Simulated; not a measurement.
# CsF, PBE: a self-consistent calculation at fixed positions

Program: an electronic-structure code (development build), plane waves with its own PAW datasets. The system is an isolated atom, molecule or cluster in a periodic box.

## Input

Lengths are in Å, energies in eV and positions fractional. Keys for the starting density, mixing and convergence are left out.

```yaml
crystal:
  lattice:
    - [11.182144, 0.0, 0.0]
    - [0.0, 7.512309, 0.0]
    - [0.0, 0.0, 12.06454]
  atoms:
    - { symbol: Cs, position: [0.476569, 0.285207, 0.419519] }
    - { symbol: F, position: [0.625978, 0.15692, 0.125561] }
kpoints:
  mp_grid: { grid: [1, 1, 1], shift: [0.0, 0.0, 0.0] }
magnetization:
  spin_polarized: false
scf:
  occupations: { method: fermi_dirac }
  lower_state_search: "off"
hamiltonian:
  pseudopotentials: { kind: paw }
  xc: pbe
basis:
  ecutwfc: 420
```

## Result

- Free energy: -6478.1284 eV per cell, -3239.0642 eV per atom (its zero depends on the PAW datasets)
- Energy extrapolated to zero smearing: -6478.0882 eV per cell
- Valence electrons: 16
- k-points at the start of the run: 1
- Spin: not polarised

Electrons near each atom are the smooth valence density's integral over a sphere (radii in Å: Cs 1.40, F 0.96). The spheres may overlap, only waves up to 11 Å⁻¹ are summed, and the values aren't ionic charges.

| Atom | Electrons |
|---|---|
| Cs 1 | 6.65 |
| F 2 | 6.56 |

Long-wave Fourier components of the smooth valence density, as its integral over the cell times exp(-iG·r), in electrons:

| h k l | d, Å | Re | Im |
|---|---|---|---|
| 0 0 1 | 12.065 | -1.38 | -9.12 |
| 1 0 0 | 11.182 | -12.9 | 4.26 |
| 1 0 1 | 8.201 | 5.77 | 11.7 |
| 1 0 -1 | 8.201 | -0.71 | -2.47 |
| 0 1 0 | 7.512 | 2.52 | -12.9 |
| 0 1 1 | 6.377 | -3.29 | -0.74 |
| 0 1 -1 | 6.377 | 11.4 | 3.52 |
| 1 1 0 | 6.236 | 1.93 | 13.5 |
| 1 -1 0 | 6.236 | -4.65 | -7.43 |
| 0 0 2 | 6.032 | 3.35 | -1.71 |
| 2 0 0 | 5.591 | 5.81 | -5.17 |
| 1 1 1 | 5.540 | 8.40 | -1.77 |
| 1 1 -1 | 5.540 | -7.18 | 0.69 |
| 1 -1 1 | 5.540 | -10.5 | 7.83 |

This state isn't known to be the ground state.
